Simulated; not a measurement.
# Cu2Ga2Se4, BLYP: a self-consistent calculation at fixed positions

Program: an electronic-structure code (development build), plane waves with its own PAW datasets. The cell matches entry 1563485 of the Crystallography Open Database, at 1.008 times its volume per atom.

## Input

Lengths are in Å, energies in eV and positions fractional. Keys for the starting density, mixing and convergence are left out.

```yaml
crystal:
  lattice:
    - [-2.81716982, 2.81716982, 5.52795189]
    - [2.81716982, -2.81716982, 5.52795189]
    - [2.81716982, 2.81716982, -5.52795189]
  atoms:
    - { symbol: Cu, position: [0.0, 0.0, 0.0] }
    - { symbol: Cu, position: [0.75, 0.25, 0.5] }
    - { symbol: Ga, position: [0.5, 0.5, 0.0] }
    - { symbol: Ga, position: [0.25, 0.75, 0.5] }
    - { symbol: Se, position: [0.375, 0.37562, 0.50062] }
    - { symbol: Se, position: [0.62438, 0.125, 0.99938] }
    - { symbol: Se, position: [0.875, 0.87438, 0.49938] }
    - { symbol: Se, position: [0.12562, 0.625, 0.00062] }
kpoints:
  mp_grid: { grid: [4, 4, 5], shift: [0.0, 0.0, 0.0] }
magnetization:
  spin_polarized: true
scf:
  occupations: { method: fermi_dirac }
hamiltonian:
  pseudopotentials: { kind: paw }
  xc: blyp
basis:
  ecutwfc: 420
```

## Result

- Free energy: -42778.6832 eV per cell, -5347.3354 eV per atom (its zero depends on the PAW datasets)
- Energy extrapolated to zero smearing: -42778.6790 eV per cell
- Valence electrons: 128
- k-points at the start of the run: 27
- Spin: collinear, with every site's spin moment under 0.01 μB

Electrons near each atom are the smooth valence density's integral over a sphere (radii in Å: Cu 1.40, Ga 1.40, Se 1.40). The spheres may overlap, only waves up to 11 Å⁻¹ are summed, and the values aren't ionic charges.

| Atom | Electrons |
|---|---|
| Cu 1 | 18.57 |
| Cu 2 | 18.57 |
| Ga 3 | 12.12 |
| Ga 4 | 12.12 |
| Se 5 | 15.16 |
| Se 6 | 15.16 |
| Se 7 | 15.16 |
| Se 8 | 15.16 |

Long-wave Fourier components of the smooth valence density, as its integral over the cell times exp(-iG·r), in electrons:

| h k l | d, Å | Re | Im |
|---|---|---|---|
| 1 0 -1 | 5.020 | 5.96 | -5.96 |
| 0 1 0 | 5.020 | 5.96 | -5.96 |
| 0 1 -1 | 5.020 | 5.96 | 5.96 |
| 1 0 0 | 5.020 | 5.96 | 5.96 |
| 1 1 -2 | 3.232 | 48.9 | 45.7 |
| 2 0 -1 | 3.232 | 48.9 | -45.7 |
| 0 2 -1 | 3.232 | 48.9 | -45.7 |
| 1 1 0 | 3.232 | 48.9 | 45.7 |
| 2 1 -2 | 3.084 | 5.72 | 5.72 |
| 1 2 -2 | 3.084 | 5.72 | -5.72 |
| 1 2 -1 | 3.084 | 5.72 | 5.72 |
| 2 1 -1 | 3.084 | 5.72 | -5.72 |
| 1 -1 1 | 2.817 | 4.02 | 0.00 |
| 1 -1 -1 | 2.817 | 4.02 | 0.00 |

This state isn't known to be the ground state.
